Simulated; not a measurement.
# Ba2CuTeO6, PBE: a self-consistent calculation at fixed positions

Program: an electronic-structure code (development build), plane waves with its own PAW datasets. The cell is a slab in vacuum. It was generated, and needn't be a real material.

## Input

Lengths are in Å, energies in eV and positions fractional. Keys for the starting density, mixing and convergence are left out.

```yaml
crystal:
  lattice:
    - [5.79623, 0.0, 0.0]
    - [-3.013418, -4.953137, 0.0]
    - [0.0, 0.0, 12.5765]
  atoms:
    - { symbol: Ba, position: [0.265758, 0.733351, 0.055208] }
    - { symbol: Ba, position: [0.999495, 0.075246, 0.24602] }
    - { symbol: Cu, position: [0.311945, 0.767053, 0.324309] }
    - { symbol: Te, position: [0.605751, 0.417519, 0.14435] }
    - { symbol: O, position: [0.356492, 0.271487, 0.040618] }
    - { symbol: O, position: [0.803451, 0.221361, 0.033515] }
    - { symbol: O, position: [0.94178, 0.558243, 0.215676] }
    - { symbol: O, position: [0.54216, 0.622081, 0.219184] }
    - { symbol: O, position: [0.492757, 0.095165, 0.235452] }
    - { symbol: O, position: [0.837383, 0.766189, 0.041531] }
kpoints:
  mp_grid: { grid: [4, 4, 1], shift: [0.5, 0.5, 0.0] }
magnetization:
  spin_polarized: true
scf:
  occupations: { method: fermi_dirac }
hamiltonian:
  pseudopotentials: { kind: paw }
  xc: pbe
basis:
  ecutwfc: 420
```

## Result

- Free energy: -28904.1643 eV per cell, -2890.4164 eV per atom (its zero depends on the PAW datasets)
- Energy extrapolated to zero smearing: -28904.1206 eV per cell
- Valence electrons: 91
- k-points at the start of the run: 8
- Spin: collinear
- Total spin moment of the cell: about 1.0 μB

Electrons near each atom are the smooth valence density's integral over a sphere (radii in Å: Ba 1.40, Cu 1.40, Te 1.40, O 0.95). The spheres may overlap, only waves up to 11 Å⁻¹ are summed, and the values aren't ionic charges. The spin moments are the program's own, from other spheres that don't overlap.

| Atom | Electrons | Spin moment, μB |
|---|---|---|
| Ba 1 | 7.39 | 0.00 |
| Ba 2 | 7.36 | 0.00 |
| Cu 3 | 18.26 | 0.00 |
| Te 4 | 15.65 | 0.00 |
| O 5 | 5.70 | 0.04 |
| O 6 | 5.36 | 0.68 |
| O 7 | 5.72 | 0.00 |
| O 8 | 5.90 | 0.00 |
| O 9 | 5.68 | 0.00 |
| O 10 | 5.48 | 0.28 |

Long-wave Fourier components of the smooth valence density, as its integral over the cell times exp(-iG·r), in electrons:

| h k l | d, Å | Re | Im |
|---|---|---|---|
| 0 0 1 | 12.576 | 30.5 | -62.9 |
| 0 0 2 | 6.288 | -16.4 | -17.8 |
| 1 -1 0 | 5.053 | -11.0 | -9.60 |
| 0 1 0 | 4.953 | -7.75 | 11.5 |
| 1 0 0 | 4.952 | -14.9 | -5.46 |
| 1 -1 1 | 4.689 | 2.47 | -0.90 |
| 1 -1 -1 | 4.689 | 15.6 | -20.3 |
| 0 1 1 | 4.609 | 2.73 | -4.21 |
| 0 1 -1 | 4.609 | -19.3 | -15.6 |
| 1 0 1 | 4.607 | -8.28 | 24.6 |
| 1 0 -1 | 4.607 | 3.33 | -0.71 |
| 0 0 3 | 4.192 | 12.4 | 2.19 |
| 1 -1 2 | 3.939 | -8.04 | -15.1 |
| 1 -1 -2 | 3.939 | 22.1 | 15.7 |

This state isn't known to be the ground state.
